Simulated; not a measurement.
# Al2Sn2Sr3, PBE0: a self-consistent calculation at fixed positions

Program: an electronic-structure code (development build), plane waves with its own PAW datasets. The cell is a known structure type with other elements put in, then strained and with its atoms displaced. It was generated, and needn't be a real material.

## Input

Lengths are in Å, energies in eV and positions fractional. Keys for the starting density, mixing and convergence are left out.

```yaml
crystal:
  lattice:
    - [0.047528, 0.026748, 5.249982]
    - [4.547562, -0.0089, 0.041748]
    - [2.230029, 9.936754, -2.551353]
  atoms:
    - { symbol: Al, position: [0.535691, 0.063483, 0.883051] }
    - { symbol: Al, position: [0.4935, 0.935558, 0.125478] }
    - { symbol: Sn, position: [0.382757, 0.654548, 0.730179] }
    - { symbol: Sn, position: [0.68509, 0.408396, 0.294698] }
    - { symbol: Sr, position: [0.029081, 0.512363, 0.006975] }
    - { symbol: Sr, position: [0.202761, 0.822367, 0.359247] }
    - { symbol: Sr, position: [0.840567, 0.201653, 0.610669] }
kpoints:
  mp_grid: { grid: [3, 3, 1], shift: [0, 0, 0] }
magnetization:
  spin_polarized: false
scf:
  occupations: { method: fermi_dirac, width: 0.0417 }
hamiltonian:
  pseudopotentials: { kind: paw }
  xc: pbe0
basis:
  ecutwfc: 420
```

## Result

The hybrid ran on the mesh above. Its free energy and density were then corrected to a 4×4×2 mesh, by adding the change that a PBE run showed between the two meshes.

- Free energy: -23773.9814 eV per cell, -3396.2831 eV per atom (its zero depends on the PAW datasets)
- Valence electrons: 64
- k-points at the start of the run: 5
- Spin: not polarised

Electrons near each atom are the smooth valence density's integral over a sphere (radii in Å: Al 1.40, Sn 1.40, Sr 1.40). The spheres may overlap, only waves up to 11 Å⁻¹ are summed, and the values aren't ionic charges.

| Atom | Electrons |
|---|---|
| Al 1 | 1.97 |
| Al 2 | 1.99 |
| Sn 3 | 12.28 |
| Sn 4 | 12.33 |
| Sr 5 | 7.97 |
| Sr 6 | 7.99 |
| Sr 7 | 7.97 |

Long-wave Fourier components of the smooth valence density, as its integral over the cell times exp(-iG·r), in electrons:

| h k l | d, Å | Re | Im |
|---|---|---|---|
| 0 0 1 | 9.954 | -5.15 | -1.31 |
| 1 0 0 | 5.089 | -3.41 | 0.98 |
| 1 0 -1 | 5.063 | -5.50 | 0.07 |
| 0 0 2 | 4.977 | -13.5 | 2.59 |
| 0 1 0 | 4.437 | -14.1 | 3.18 |
| 0 1 1 | 4.429 | -9.69 | 3.97 |
| 1 0 1 | 4.138 | 10.4 | -6.09 |
| 1 0 -2 | 4.096 | 13.2 | 2.02 |
| 0 1 -1 | 3.758 | 0.86 | 0.10 |
| 0 1 2 | 3.744 | 1.74 | -6.69 |
| 1 1 0 | 3.468 | 20.5 | -8.05 |
| 1 -1 -1 | 3.406 | 21.9 | -0.08 |
| 0 0 3 | 3.318 | 21.3 | -0.99 |
| 1 1 1 | 3.279 | -18.7 | 5.52 |

This state isn't known to be the ground state.
